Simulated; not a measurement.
# Fe4Sb4, PBEsol: a self-consistent calculation at fixed positions

Program: an electronic-structure code (development build), plane waves with its own PAW datasets. The cell is a known structure type with other elements put in, at an estimated volume. It was generated, and needn't be a real material.

## Input

Lengths are in Å, energies in eV and positions fractional. Keys for the starting density, mixing and convergence are left out.

```yaml
crystal:
  lattice:
    - [5.89661588, 0.0, 0.0]
    - [0.0, 3.81347649, 0.0]
    - [0.0, 0.0, 6.24457907]
  atoms:
    - { symbol: Fe, position: [0.0053, 0.25, 0.1942] }
    - { symbol: Fe, position: [0.4947, 0.75, 0.6942] }
    - { symbol: Fe, position: [0.5053, 0.25, 0.3058] }
    - { symbol: Fe, position: [0.9947, 0.75, 0.8058] }
    - { symbol: Sb, position: [0.1949, 0.25, 0.5915] }
    - { symbol: Sb, position: [0.3051, 0.75, 0.0915] }
    - { symbol: Sb, position: [0.6949, 0.25, 0.9085] }
    - { symbol: Sb, position: [0.8051, 0.75, 0.4085] }
kpoints:
  mp_grid: { grid: [3, 5, 3], shift: [0.5, 0.0, 0.5] }
magnetization:
  spin_polarized: false
scf:
  occupations: { method: fermi_dirac }
  lower_state_search: "off"
hamiltonian:
  pseudopotentials: { kind: paw }
  xc: pbesol
basis:
  ecutwfc: 420
```

## Result

- Free energy: -43427.0104 eV per cell, -5428.3763 eV per atom (its zero depends on the PAW datasets)
- Energy extrapolated to zero smearing: -43426.7898 eV per cell
- Valence electrons: 124
- k-points at the start of the run: 12
- Spin: not polarised

Electrons near each atom are the smooth valence density's integral over a sphere (radii in Å: Fe 1.40, Sb 1.40). The spheres may overlap, only waves up to 11 Å⁻¹ are summed, and the values aren't ionic charges.

| Atom | Electrons |
|---|---|
| Fe 1 | 15.80 |
| Fe 2 | 15.80 |
| Fe 3 | 15.80 |
| Fe 4 | 15.80 |
| Sb 5 | 13.27 |
| Sb 6 | 13.27 |
| Sb 7 | 13.27 |
| Sb 8 | 13.27 |

Long-wave Fourier components of the smooth valence density, as the integral over the cell of the density times exp(-iG·r), in electrons:

| h k l | d, Å | Re | Im |
|---|---|---|---|
| 1 0 1 | 4.287 | 5.68 | 0.00 |
| 1 0 -1 | 4.287 | 5.68 | 0.00 |
| 0 1 1 | 3.255 | -24.5 | 0.00 |
| 0 1 -1 | 3.255 | 24.5 | 0.00 |
| 0 0 2 | 3.122 | -20.9 | 0.00 |
| 2 0 0 | 2.948 | 18.5 | 0.00 |
| 1 1 1 | 2.849 | 26.2 | 0.00 |
| 1 1 -1 | 2.849 | 26.2 | 0.00 |
| 1 -1 1 | 2.849 | -26.2 | 0.00 |
| 1 -1 -1 | 2.849 | -26.2 | 0.00 |
| 1 0 2 | 2.759 | -29.1 | 0.00 |
| 1 0 -2 | 2.759 | 29.1 | 0.00 |
| 2 0 1 | 2.666 | 8.51 | 0.00 |
| 2 0 -1 | 2.666 | -8.51 | 0.00 |

This state isn't known to be the ground state. Spin polarisation was switched off, and a magnetic state may lie much lower.
